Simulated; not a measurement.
# B2Na2P4K4, r2SCAN: a self-consistent calculation at fixed positions

Program: an electronic-structure code (development build), plane waves with its own PAW datasets. The cell is strained, with displaced atoms. It was generated, and needn't be a real material.

## Input

Lengths are in Å, energies in eV and positions fractional. Keys for the starting density, mixing and convergence are left out.

```yaml
crystal:
  lattice:
    - [-0.154429, 5.161104, 0.010935]
    - [6.342549, -2.774416, -0.06034]
    - [-0.050217, 2.559852, -10.452101]
  atoms:
    - { symbol: B, position: [0.541153, 0.988443, 0.968665] }
    - { symbol: Na, position: [0.317382, 0.47386, 0.87347] }
    - { symbol: Na, position: [0.700704, 0.567071, 0.136001] }
    - { symbol: P, position: [0.49398, 0.287787, 0.358358] }
    - { symbol: P, position: [0.530389, 0.723671, 0.629148] }
    - { symbol: K, position: [0.05822, 0.896713, 0.80133] }
    - { symbol: K, position: [0.011326, 0.139304, 0.196879] }
    - { symbol: B, position: [0.499606, 0.525071, 0.491533] }
    - { symbol: P, position: [0.330278, 0.743963, 0.094913] }
    - { symbol: P, position: [0.687887, 0.242533, 0.931676] }
    - { symbol: K, position: [0.111315, 0.751832, 0.414501] }
    - { symbol: K, position: [0.839328, 0.263022, 0.598144] }
kpoints:
  mp_grid: { grid: [4, 3, 2], shift: [0.0, 0.5, 0.5] }
magnetization:
  spin_polarized: false
scf:
  occupations: { method: fermi_dirac }
  lower_state_search: "off"
hamiltonian:
  pseudopotentials: { kind: paw }
  xc: r2scan
basis:
  ecutwfc: 500
```

## Result

- Free energy: -12500.9440 eV per cell, -1041.7453 eV per atom (its zero depends on the PAW datasets)
- Energy extrapolated to zero smearing: -12500.9440 eV per cell
- Valence electrons: 80
- k-points at the start of the run: 12
- Spin: not polarised

Electrons near each atom are the smooth valence density's integral over a sphere (radii in Å: B 1.15, Na 1.40, P 1.39, K 1.40). The spheres may overlap, only waves up to 11 Å⁻¹ are summed, and the values aren't ionic charges.

| Atom | Electrons |
|---|---|
| B 1 | 3.00 |
| Na 2 | 8.25 |
| Na 3 | 8.30 |
| P 4 | 4.36 |
| P 5 | 4.52 |
| K 6 | 7.82 |
| K 7 | 7.82 |
| B 8 | 2.57 |
| P 9 | 4.46 |
| P 10 | 4.88 |
| K 11 | 7.85 |
| K 12 | 7.82 |

Long-wave Fourier components of the smooth valence density, as its integral over the cell times exp(-iG·r), in electrons:

| h k l | d, Å | Re | Im |
|---|---|---|---|
| 0 0 1 | 10.457 | 5.01 | -0.38 |
| 0 1 0 | 6.257 | -6.79 | 1.46 |
| 0 1 1 | 5.396 | -0.93 | 1.30 |
| 0 1 -1 | 5.343 | -0.80 | -1.79 |
| 0 0 2 | 5.228 | 0.68 | -0.19 |
| 1 -1 0 | 4.752 | 3.14 | -0.67 |
| 1 -1 1 | 4.736 | -0.45 | -0.11 |
| 1 0 1 | 4.556 | -1.82 | -2.47 |
| 1 0 0 | 4.554 | 2.24 | 0.00 |
| 0 1 2 | 4.034 | -7.48 | 2.34 |
| 1 -1 -1 | 4.007 | 13.4 | 5.94 |
| 0 1 -2 | 3.990 | -4.39 | 0.27 |
| 1 -1 2 | 3.978 | -4.45 | 0.93 |
| 1 0 2 | 3.880 | 9.51 | 1.79 |

This state isn't known to be the ground state.
